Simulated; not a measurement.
# Ca2Pd6O8, r2SCAN: a self-consistent calculation at fixed positions

Program: an electronic-structure code (development build), plane waves with its own PAW datasets. The cell is strained, with displaced atoms. It was generated, and needn't be a real material.

## Input

Lengths are in Å, energies in eV and positions fractional. Keys for the starting density, mixing and convergence are left out.

```yaml
crystal:
  lattice:
    - [5.675595, -0.005168, 0.013756]
    - [-0.005168, 5.693851, -0.003267]
    - [0.013756, -0.003267, 5.670338]
  atoms:
    - { symbol: Ca, position: [0.99995, 0.009595, 0.002356] }
    - { symbol: Ca, position: [0.478734, 0.476324, 0.482184] }
    - { symbol: Pd, position: [0.243232, 0.015614, 0.495263] }
    - { symbol: Pd, position: [0.503574, 0.734443, 0.970573] }
    - { symbol: Pd, position: [0.760126, 0.99516, 0.485432] }
    - { symbol: Pd, position: [0.52212, 0.269425, 0.00459] }
    - { symbol: Pd, position: [0.981821, 0.50828, 0.732424] }
    - { symbol: Pd, position: [0.00978, 0.513477, 0.273314] }
    - { symbol: O, position: [0.243255, 0.196015, 0.293036] }
    - { symbol: O, position: [0.232618, 0.725172, 0.746516] }
    - { symbol: O, position: [0.735934, 0.746669, 0.221974] }
    - { symbol: O, position: [0.717725, 0.23993, 0.770662] }
    - { symbol: O, position: [0.728709, 0.709719, 0.764505] }
    - { symbol: O, position: [0.721701, 0.249753, 0.271778] }
    - { symbol: O, position: [0.253135, 0.248388, 0.723458] }
    - { symbol: O, position: [0.281874, 0.748023, 0.253627] }
kpoints:
  mp_grid: { grid: [3, 3, 3], shift: [0.5, 0.5, 0.5] }
magnetization:
  spin_polarized: false
scf:
  occupations: { method: cold, width: 0.2872 }
  lower_state_search: "off"
hamiltonian:
  pseudopotentials: { kind: paw }
  xc: r2scan
basis:
  ecutwfc: 500
```

## Result

- Free energy: -50098.7663 eV per cell, -3131.1729 eV per atom (its zero depends on the PAW datasets)
- Energy extrapolated to zero smearing: -50098.7985 eV per cell
- Valence electrons: 176
- k-points at the start of the run: 14
- Spin: not polarised

Electrons near each atom are the smooth valence density's integral over a sphere (radii in Å: Ca 1.40, Pd 1.40, O 0.95). The spheres may overlap, only waves up to 11 Å⁻¹ are summed, and the values aren't ionic charges.

| Atom | Electrons |
|---|---|
| Ca 1 | 8.53 |
| Ca 2 | 8.79 |
| Pd 3 | 19.06 |
| Pd 4 | 18.29 |
| Pd 5 | 17.57 |
| Pd 6 | 18.10 |
| Pd 7 | 17.94 |
| Pd 8 | 17.42 |
| O 9 | 6.17 |
| O 10 | 5.78 |
| O 11 | 5.72 |
| O 12 | 5.85 |
| O 13 | 5.93 |
| O 14 | 5.80 |
| O 15 | 5.77 |
| O 16 | 5.73 |

Long-wave Fourier components of the smooth valence density, as its integral over the cell times exp(-iG·r), in electrons:

| h k l | d, Å | Re | Im |
|---|---|---|---|
| 0 1 0 | 5.694 | -3.65 | -0.45 |
| 1 0 0 | 5.676 | -1.94 | 2.11 |
| 0 0 1 | 5.670 | -5.45 | -0.25 |
| 1 -1 0 | 4.023 | -9.13 | -4.43 |
| 1 0 1 | 4.021 | -20.2 | 6.12 |
| 0 1 -1 | 4.020 | -11.9 | 8.76 |
| 1 1 0 | 4.016 | -9.43 | 0.67 |
| 0 1 1 | 4.016 | -15.8 | -0.07 |
| 1 0 -1 | 4.002 | -17.3 | 7.52 |
| 1 -1 1 | 3.288 | 1.19 | 0.42 |
| 1 1 1 | 3.281 | 11.3 | -3.34 |
| 1 -1 -1 | 3.275 | 0.81 | 1.05 |
| 1 1 -1 | 3.273 | 5.06 | -1.03 |
| 0 2 0 | 2.847 | 0.59 | -10.1 |

This state isn't known to be the ground state.
